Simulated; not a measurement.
# Rb4TiZr, r2SCAN: a self-consistent calculation at fixed positions

Program: an electronic-structure code (development build), plane waves with its own PAW datasets. The cell is a known structure type with other elements put in, at an estimated volume. It was generated, and needn't be a real material.

## Input

Lengths are in Å, energies in eV and positions fractional. Keys for the starting density, mixing and convergence are left out.

```yaml
crystal:
  lattice:
    - [7.133483, 0.0, 0.0]
    - [0.0, 4.290615, 0.0]
    - [0.0, 0.0, 7.250425]
  atoms:
    - { symbol: Rb, position: [0.25, 0.0, 0.33] }
    - { symbol: Rb, position: [0.75, 0.0, 0.67] }
    - { symbol: Ti, position: [0.0, 0.0, 0.0] }
    - { symbol: Rb, position: [0.25, 0.5, 0.83] }
    - { symbol: Rb, position: [0.75, 0.5, 0.17] }
    - { symbol: Zr, position: [0.0, 0.5, 0.5] }
kpoints:
  mp_grid: { grid: [3, 4, 3], shift: [0.5, 0.5, 0.0] }
magnetization:
  spin_polarized: false
scf:
  occupations: { method: fermi_dirac }
  lower_state_search: "off"
hamiltonian:
  pseudopotentials: { kind: paw }
  xc: r2scan
basis:
  ecutwfc: 500
```

## Result

- Free energy: -19799.6857 eV per cell, -3299.9476 eV per atom (its zero depends on the PAW datasets)
- Energy extrapolated to zero smearing: -19799.5441 eV per cell
- Valence electrons: 60
- k-points at the start of the run: 10
- Spin: not polarised

Electrons near each atom are the smooth valence density's integral over a sphere (radii in Å: Rb 1.40, Ti 1.40, Zr 1.40). The spheres may overlap, only waves up to 11 Å⁻¹ are summed, and the values aren't ionic charges.

| Atom | Electrons |
|---|---|
| Rb 1 | 7.57 |
| Rb 2 | 7.57 |
| Ti 3 | 10.64 |
| Rb 4 | 7.56 |
| Rb 5 | 7.56 |
| Zr 6 | 10.04 |

Long-wave Fourier components of the smooth valence density, as its integral over the cell times exp(-iG·r), in electrons:

| h k l | d, Å | Re | Im |
|---|---|---|---|
| 0 0 1 | 7.250 | 0.37 | 0.00 |
| 1 0 0 | 7.133 | 21.4 | 0.00 |
| 1 0 1 | 5.085 | 0.76 | 0.00 |
| 1 0 -1 | 5.085 | 0.73 | 0.00 |
| 0 1 0 | 4.291 | 0.92 | 0.00 |
| 0 1 1 | 3.692 | 5.74 | 0.00 |
| 0 1 -1 | 3.692 | 5.74 | 0.00 |
| 1 1 0 | 3.677 | 1.15 | 0.00 |
| 1 -1 0 | 3.677 | 1.15 | 0.00 |
| 0 0 2 | 3.625 | 4.59 | 0.00 |
| 2 0 0 | 3.567 | -4.86 | 0.00 |
| 1 1 1 | 3.279 | -1.87 | 0.00 |
| 1 1 -1 | 3.279 | 30.0 | 0.00 |
| 1 -1 1 | 3.279 | -1.87 | 0.00 |

This state isn't known to be the ground state.
